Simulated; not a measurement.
# B3N6LiSr4, a composed functional: a self-consistent calculation at fixed positions

Program: an electronic-structure code (development build), plane waves with its own PAW datasets. The cell is a known structure type with other elements put in, at an estimated volume, with no exact symmetry. It was generated, and needn't be a real material.

## Input

Lengths are in Å, energies in eV and positions fractional. Keys for the starting density, mixing and convergence are left out.

```yaml
crystal:
  lattice:
    - [-3.69967357, 3.71743787, 3.80429972]
    - [3.95221035, -3.67507294, 4.01447058]
    - [3.73530179, 3.71070116, -3.76193479]
  atoms:
    - { symbol: B, position: [0.973476, 0.492377, 0.48073] }
    - { symbol: B, position: [0.497455, 0.998167, 0.485039] }
    - { symbol: B, position: [0.509803, 0.49562, 0.001661] }
    - { symbol: "N", position: [0.019162, 0.340449, 0.338375] }
    - { symbol: "N", position: [0.308142, 0.99431, 0.321343] }
    - { symbol: "N", position: [0.977996, 0.656835, 0.67664] }
    - { symbol: "N", position: [0.690452, 0.04143, 0.721832] }
    - { symbol: "N", position: [0.334707, 0.323202, 0.992879] }
    - { symbol: "N", position: [0.691379, 0.66607, 0.981792] }
    - { symbol: Li, position: [0.997357, 0.993883, 0.005223] }
    - { symbol: Sr, position: [0.51502, 0.493969, 0.49428] }
    - { symbol: Sr, position: [0.493153, 0.005764, 0.996113] }
    - { symbol: Sr, position: [0.997522, 0.997056, 0.520776] }
    - { symbol: Sr, position: [0.006524, 0.497354, 0.994072] }
kpoints:
  mp_grid: { grid: [4, 3, 4], shift: [0.0, 0.0, 0.0] }
magnetization:
  spin_polarized: false
scf:
  occupations: { method: fermi_dirac }
  lower_state_search: "off"
hamiltonian:
  pseudopotentials: { kind: paw }
  xc: { exchange: rpbe, correlation: lyp }
basis:
  ecutwfc: 420
```

## Result

- Free energy: -17208.2108 eV per cell, -1229.1579 eV per atom (its zero depends on the PAW datasets)
- Energy extrapolated to zero smearing: -17208.2108 eV per cell
- Valence electrons: 82
- k-points at the start of the run: 26
- Spin: not polarised

Electrons near each atom are the smooth valence density's integral over a sphere (radii in Å: B 1.15, N 1.02, Li 1.40, Sr 1.40). The spheres may overlap, only waves up to 11 Å⁻¹ are summed, and the values aren't ionic charges.

| Atom | Electrons |
|---|---|
| B 1 | 4.41 |
| B 2 | 4.15 |
| B 3 | 4.12 |
| N 4 | 5.09 |
| N 5 | 5.12 |
| N 6 | 5.08 |
| N 7 | 4.93 |
| N 8 | 5.13 |
| N 9 | 4.95 |
| Li 10 | 2.60 |
| Sr 11 | 8.07 |
| Sr 12 | 8.06 |
| Sr 13 | 8.04 |
| Sr 14 | 8.09 |

Long-wave Fourier components of the smooth valence density, as its integral over the cell times exp(-iG·r), in electrons:

| h k l | d, Å | Re | Im |
|---|---|---|---|
| 0 1 0 | 5.660 | -0.22 | -1.84 |
| 1 0 0 | 5.410 | 2.13 | 1.17 |
| 0 0 1 | 5.361 | 2.29 | 1.97 |
| 0 1 -1 | 5.352 | 1.33 | -0.65 |
| 1 -1 0 | 5.314 | 0.81 | -3.29 |
| 1 0 -1 | 5.303 | 2.33 | -1.02 |
| 1 1 -1 | 3.903 | -5.10 | 1.67 |
| 1 -1 -1 | 3.838 | -5.09 | 0.40 |
| 1 -1 1 | 3.714 | -5.23 | 0.55 |
| 1 1 0 | 3.238 | -10.7 | 0.06 |
| 0 1 1 | 3.209 | -8.06 | 0.63 |
| 0 2 -1 | 3.203 | -12.8 | -0.90 |
| 1 -2 0 | 3.177 | -11.6 | -0.50 |
| 1 0 1 | 3.126 | -13.0 | 0.66 |

This state isn't known to be the ground state.
